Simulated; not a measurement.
# Rh4Nb4, HSE06: a self-consistent calculation at fixed positions

Program: an electronic-structure code (development build), plane waves with its own PAW datasets. The cell is strained, with displaced atoms. It was generated, and needn't be a real material.

## Input

Lengths are in Å, energies in eV and positions fractional. Keys for the starting density, mixing and convergence are left out.

```yaml
crystal:
  lattice:
    - [5.667026, -0.008735, -0.008745]
    - [-0.008735, 5.705507, 0.030342]
    - [-0.00586, 0.020333, 3.751263]
  atoms:
    - { symbol: Rh, position: [0.270189, 0.242028, 0.502721] }
    - { symbol: Rh, position: [0.239009, 0.759074, 0.506702] }
    - { symbol: Rh, position: [0.751709, 0.243319, 0.512184] }
    - { symbol: Rh, position: [0.762745, 0.753981, 0.487563] }
    - { symbol: Nb, position: [0.021305, 0.995, 0.990424] }
    - { symbol: Nb, position: [0.006931, 0.503466, 0.997697] }
    - { symbol: Nb, position: [0.501561, 0.000994, 0.003793] }
    - { symbol: Nb, position: [0.506968, 0.507542, 0.982433] }
kpoints:
  mp_grid: { grid: [2, 2, 4], shift: [0, 0, 0] }
magnetization:
  spin_polarized: false
scf:
  occupations: { method: fermi_dirac }
hamiltonian:
  pseudopotentials: { kind: paw }
  xc: hse06
basis:
  ecutwfc: 420
```

## Result

The hybrid ran on the mesh above. Its free energy and density were then corrected to a 3×3×5 mesh, by adding the change that a PBE run showed between the two meshes.

- Free energy: -43839.7933 eV per cell, -5479.9742 eV per atom (its zero depends on the PAW datasets)
- Valence electrons: 120
- k-points at the start of the run: 12
- Spin: not polarised

Electrons near each atom are the smooth valence density's integral over a sphere (radii in Å: Rh 1.40, Nb 1.40). The spheres may overlap, only waves up to 11 Å⁻¹ are summed, and the values aren't ionic charges.

| Atom | Electrons |
|---|---|
| Rh 1 | 16.62 |
| Rh 2 | 16.68 |
| Rh 3 | 16.56 |
| Rh 4 | 16.60 |
| Nb 5 | 11.59 |
| Nb 6 | 11.49 |
| Nb 7 | 11.56 |
| Nb 8 | 11.47 |

Long-wave Fourier components of the smooth valence density, as its integral over the cell times exp(-iG·r), in electrons:

| h k l | d, Å | Re | Im |
|---|---|---|---|
| 0 1 0 | 5.705 | 2.60 | 1.01 |
| 1 0 0 | 5.667 | 0.40 | -1.21 |
| 1 -1 0 | 4.027 | -0.22 | -5.20 |
| 1 1 0 | 4.014 | 0.04 | 1.94 |
| 0 0 1 | 3.751 | -16.6 | 2.09 |
| 0 1 1 | 3.150 | -0.50 | 0.13 |
| 1 0 -1 | 3.132 | -1.10 | -0.80 |
| 1 0 1 | 3.123 | 0.30 | -1.07 |
| 0 1 -1 | 3.119 | -3.27 | 1.27 |
| 0 2 0 | 2.853 | -15.6 | -0.78 |
| 2 0 0 | 2.833 | -15.4 | 0.10 |
| 1 -1 -1 | 2.758 | -0.11 | 2.87 |
| 1 1 1 | 2.748 | -0.02 | -0.01 |
| 1 1 -1 | 2.733 | -0.30 | -5.76 |

This state isn't known to be the ground state.
